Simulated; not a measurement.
# Ge6N8H, a composed functional: a self-consistent calculation at fixed positions

Program: an electronic-structure code (development build), plane waves with its own PAW datasets. The cell is a crystal's, with a point defect. It was generated, and needn't be a real material.

## Input

Lengths are in Å, energies in eV and positions fractional. Keys for the starting density, mixing and convergence are left out.

```yaml
crystal:
  lattice:
    - [-0.026228, 4.154561, 4.20226]
    - [4.234782, -0.012254, 4.188285]
    - [4.232911, 4.138715, -0.010383]
  atoms:
    - { symbol: Ge, position: [0.632755, 0.613399, 0.630937] }
    - { symbol: Ge, position: [0.127329, 0.622542, 0.62205] }
    - { symbol: Ge, position: [0.627693, 0.629597, 0.109587] }
    - { symbol: Ge, position: [0.624191, 0.13085, 0.620687] }
    - { symbol: Ge, position: [0.021659, 0.996148, 0.001219] }
    - { symbol: Ge, position: [0.237177, 0.253431, 0.255844] }
    - { symbol: "N", position: [0.380949, 0.387764, 0.386439] }
    - { symbol: "N", position: [0.395631, 0.871657, 0.883709] }
    - { symbol: "N", position: [0.387518, 0.376203, 0.848674] }
    - { symbol: "N", position: [0.859428, 0.414111, 0.861884] }
    - { symbol: "N", position: [0.852421, 0.393664, 0.375669] }
    - { symbol: "N", position: [0.850337, 0.856585, 0.876579] }
    - { symbol: "N", position: [0.368766, 0.865263, 0.37565] }
    - { symbol: "N", position: [0.852381, 0.865745, 0.40757] }
    - { symbol: H, position: [0.617754, 0.070764, 0.294543] }
kpoints:
  mp_grid: { grid: [4, 4, 4], shift: [0.5, 0.0, 0.5] }
magnetization:
  spin_polarized: false
scf:
  occupations: { method: fermi_dirac }
  lower_state_search: "off"
hamiltonian:
  pseudopotentials: { kind: paw }
  xc: { exchange: r2scan, correlation: pbe }
total_charge: 2
basis:
  ecutwfc: 500
```

## Result

- Free energy: -28930.4293 eV per cell, -1928.6953 eV per atom (its zero depends on the PAW datasets)
- Energy extrapolated to zero smearing: -28930.3336 eV per cell
- Valence electrons: 123
- k-points at the start of the run: 32
- Spin: not polarised

Electrons near each atom are the smooth valence density's integral over a sphere (radii in Å: Ge 1.40, N 1.02, H 0.66). The spheres may overlap, only waves up to 11 Å⁻¹ are summed, and the values aren't ionic charges.

| Atom | Electrons |
|---|---|
| Ge 1 | 13.58 |
| Ge 2 | 13.52 |
| Ge 3 | 13.88 |
| Ge 4 | 13.63 |
| Ge 5 | 13.27 |
| Ge 6 | 13.54 |
| N 7 | 4.96 |
| N 8 | 5.04 |
| N 9 | 4.93 |
| N 10 | 4.99 |
| N 11 | 4.97 |
| N 12 | 4.92 |
| N 13 | 4.90 |
| N 14 | 4.97 |
| H 15 | 0.50 |

Long-wave Fourier components of the smooth valence density, as its integral over the cell times exp(-iG·r), in electrons:

| h k l | d, Å | Re | Im |
|---|---|---|---|
| 1 0 0 | 4.871 | -6.63 | 6.44 |
| 0 1 0 | 4.849 | -7.36 | 6.26 |
| 0 0 1 | 4.846 | -6.16 | 6.35 |
| 1 1 1 | 4.831 | -6.57 | -9.45 |
| 0 1 1 | 4.247 | 0.12 | 0.43 |
| 1 1 0 | 4.200 | -1.86 | -1.49 |
| 1 0 1 | 4.153 | -2.17 | -1.69 |
| 1 0 -1 | 2.995 | 18.8 | 0.81 |
| 1 -1 0 | 2.979 | 18.4 | -2.68 |
| 1 2 1 | 2.978 | 19.8 | -0.91 |
| 1 1 2 | 2.959 | 19.1 | -2.63 |
| 2 1 1 | 2.954 | 18.5 | 0.64 |
| 0 1 -1 | 2.952 | 19.1 | 4.66 |
| 1 -1 -1 | 2.562 | 18.9 | 17.9 |

This state isn't known to be the ground state.
